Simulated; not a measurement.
# In2Se4Tl2, PBE: a self-consistent calculation at fixed positions

Program: an electronic-structure code (development build), plane waves with its own PAW datasets. The cell is strained, with displaced atoms. It was generated, and needn't be a real material. It carries a charge of +2 e.

## Input

Lengths are in Å, energies in eV and positions fractional. Keys for the starting density, mixing and convergence are left out.

```yaml
crystal:
  lattice:
    - [-3.888399, 4.095425, 3.442137]
    - [3.90469, -3.894519, 3.224264]
    - [3.977263, 3.983384, -3.205037]
  atoms:
    - { symbol: In, position: [0.767226, 0.223966, 0.526004] }
    - { symbol: In, position: [0.293629, 0.747738, 0.544217] }
    - { symbol: Se, position: [0.715293, 0.206145, 0.859456] }
    - { symbol: Se, position: [0.236672, 0.37133, 0.520541] }
    - { symbol: Se, position: [0.353864, 0.916068, 0.150834] }
    - { symbol: Se, position: [0.788532, 0.650831, 0.480834] }
    - { symbol: Tl, position: [0.306607, 0.270709, 0.021649] }
    - { symbol: Tl, position: [0.752156, 0.749822, 0.032884] }
kpoints:
  mp_grid: { grid: [4, 4, 3], shift: [0.0, 0.0, 0.5] }
magnetization:
  spin_polarized: false
scf:
  occupations: { method: gaussian, width: 0.2628 }
  lower_state_search: "off"
hamiltonian:
  pseudopotentials: { kind: paw }
  xc: pbe
total_charge: 2
basis:
  ecutwfc: 420
```

## Result

- Free energy: -55977.8230 eV per cell, -6997.2279 eV per atom (its zero depends on the PAW datasets)
- Energy extrapolated to zero smearing: -55977.7161 eV per cell
- Valence electrons: 114
- k-points at the start of the run: 26
- Spin: not polarised

Electrons near each atom are the smooth valence density's integral over a sphere (radii in Å: In 1.40, Se 1.40, Tl 1.40). The spheres may overlap, only waves up to 11 Å⁻¹ are summed, and the values aren't ionic charges.

| Atom | Electrons |
|---|---|
| In 1 | 11.52 |
| In 2 | 11.50 |
| Se 3 | 14.99 |
| Se 4 | 15.02 |
| Se 5 | 14.80 |
| Se 6 | 14.71 |
| Tl 7 | 11.10 |
| Tl 8 | 11.06 |

Long-wave Fourier components of the smooth valence density, as the integral over the cell of the density times exp(-iG·r), in electrons:

| h k l | d, Å | Re | Im |
|---|---|---|---|
| 0 0 1 | 5.700 | -11.0 | 0.68 |
| 1 -1 0 | 5.576 | -8.48 | -1.31 |
| 1 0 0 | 5.291 | -12.1 | 3.18 |
| 0 1 0 | 5.096 | -1.70 | -4.91 |
| 1 0 -1 | 5.076 | 1.12 | -1.65 |
| 0 1 -1 | 4.991 | 5.83 | 1.15 |
| 1 -1 1 | 4.033 | -5.22 | -16.2 |
| 1 -1 -1 | 3.940 | 11.2 | -2.16 |
| 1 1 -1 | 3.329 | 9.48 | -16.1 |
| 1 0 1 | 3.259 | -22.4 | 5.38 |
| 2 -1 0 | 3.207 | 21.5 | -1.40 |
| 0 1 1 | 3.187 | 34.5 | -9.88 |
| 2 -1 -1 | 3.134 | -39.7 | 2.69 |
| 0 1 -2 | 3.111 | -31.4 | 6.23 |

This state isn't known to be the ground state.
